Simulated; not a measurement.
# S5Cu9, r2SCAN: a self-consistent calculation at fixed positions

Program: an electronic-structure code (development build), plane waves with its own PAW datasets. The cell matches entry 1536218 of the Crystallography Open Database, at 0.976 times its volume per atom.

## Input

Lengths are in Å, energies in eV and positions fractional. Keys for the starting density, mixing and convergence are left out.

```yaml
crystal:
  lattice:
    - [1.94918265, 1.12535788, 15.9175017]
    - [-1.94918265, 1.12535788, 15.9175017]
    - [0.0, -2.25072568, 15.9175017]
  atoms:
    - { symbol: S, position: [0.0, 0.0, 0.0] }
    - { symbol: Cu, position: [0.06, 0.06, 0.06] }
    - { symbol: Cu, position: [0.94, 0.94, 0.94] }
    - { symbol: S, position: [0.2, 0.2, 0.2] }
    - { symbol: S, position: [0.8, 0.8, 0.8] }
    - { symbol: Cu, position: [0.35, 0.35, 0.35] }
    - { symbol: Cu, position: [0.65, 0.65, 0.65] }
    - { symbol: Cu, position: [0.133, 0.133, 0.133] }
    - { symbol: Cu, position: [0.867, 0.867, 0.867] }
    - { symbol: Cu, position: [0.5, 0.5, 0.5] }
    - { symbol: Cu, position: [0.25, 0.25, 0.25] }
    - { symbol: Cu, position: [0.75, 0.75, 0.75] }
    - { symbol: S, position: [0.4, 0.4, 0.4] }
    - { symbol: S, position: [0.6, 0.6, 0.6] }
kpoints:
  mp_grid: { grid: [5, 5, 5], shift: [0.0, 0.0, 0.0] }
magnetization:
  spin_polarized: false
scf:
  occupations: { method: fermi_dirac }
  lower_state_search: "off"
hamiltonian:
  pseudopotentials: { kind: paw }
  xc: r2scan
basis:
  ecutwfc: 500
```

## Result

- Free energy: -64212.3109 eV per cell, -4586.5936 eV per atom (its zero depends on the PAW datasets)
- Energy extrapolated to zero smearing: -64212.2492 eV per cell
- Valence electrons: 201
- k-points at the start of the run: 19
- Spin: not polarised

Electrons near each atom are the smooth valence density's integral over a sphere (radii in Å: S 1.32, Cu 1.40). The spheres may overlap, only waves up to 11 Å⁻¹ are summed, and the values aren't ionic charges.

| Atom | Electrons |
|---|---|
| S 1 | 5.52 |
| Cu 2 | 18.85 |
| Cu 3 | 18.85 |
| S 4 | 5.50 |
| S 5 | 5.50 |
| Cu 6 | 18.62 |
| Cu 7 | 18.62 |
| Cu 8 | 18.73 |
| Cu 9 | 18.73 |
| Cu 10 | 18.22 |
| Cu 11 | 18.73 |
| Cu 12 | 18.73 |
| S 13 | 5.65 |
| S 14 | 5.65 |

Long-wave Fourier components of the smooth valence density, as its integral over the cell times exp(-iG·r), in electrons:

| h k l | d, Å | Re | Im |
|---|---|---|---|
| 1 1 1 | 15.918 | 2.68 | 0.00 |
| 2 2 2 | 7.959 | -1.11 | 0.00 |
| 3 3 3 | 5.306 | -19.0 | 0.00 |
| 4 4 4 | 3.979 | 25.8 | 0.00 |
| 0 1 0 | 3.368 | 15.6 | 0.00 |
| 1 0 0 | 3.368 | 15.6 | 0.00 |
| 0 0 1 | 3.368 | 15.6 | 0.00 |
| 0 1 1 | 3.343 | -5.51 | 0.00 |
| 1 0 1 | 3.343 | -5.51 | 0.00 |
| 1 1 0 | 3.343 | -5.51 | 0.00 |
| 1 2 1 | 3.249 | -6.79 | 0.00 |
| 2 1 1 | 3.249 | -6.79 | 0.00 |
| 1 1 2 | 3.249 | -6.79 | 0.00 |
| 5 5 5 | 3.183 | 53.4 | 0.00 |

This state isn't known to be the ground state.
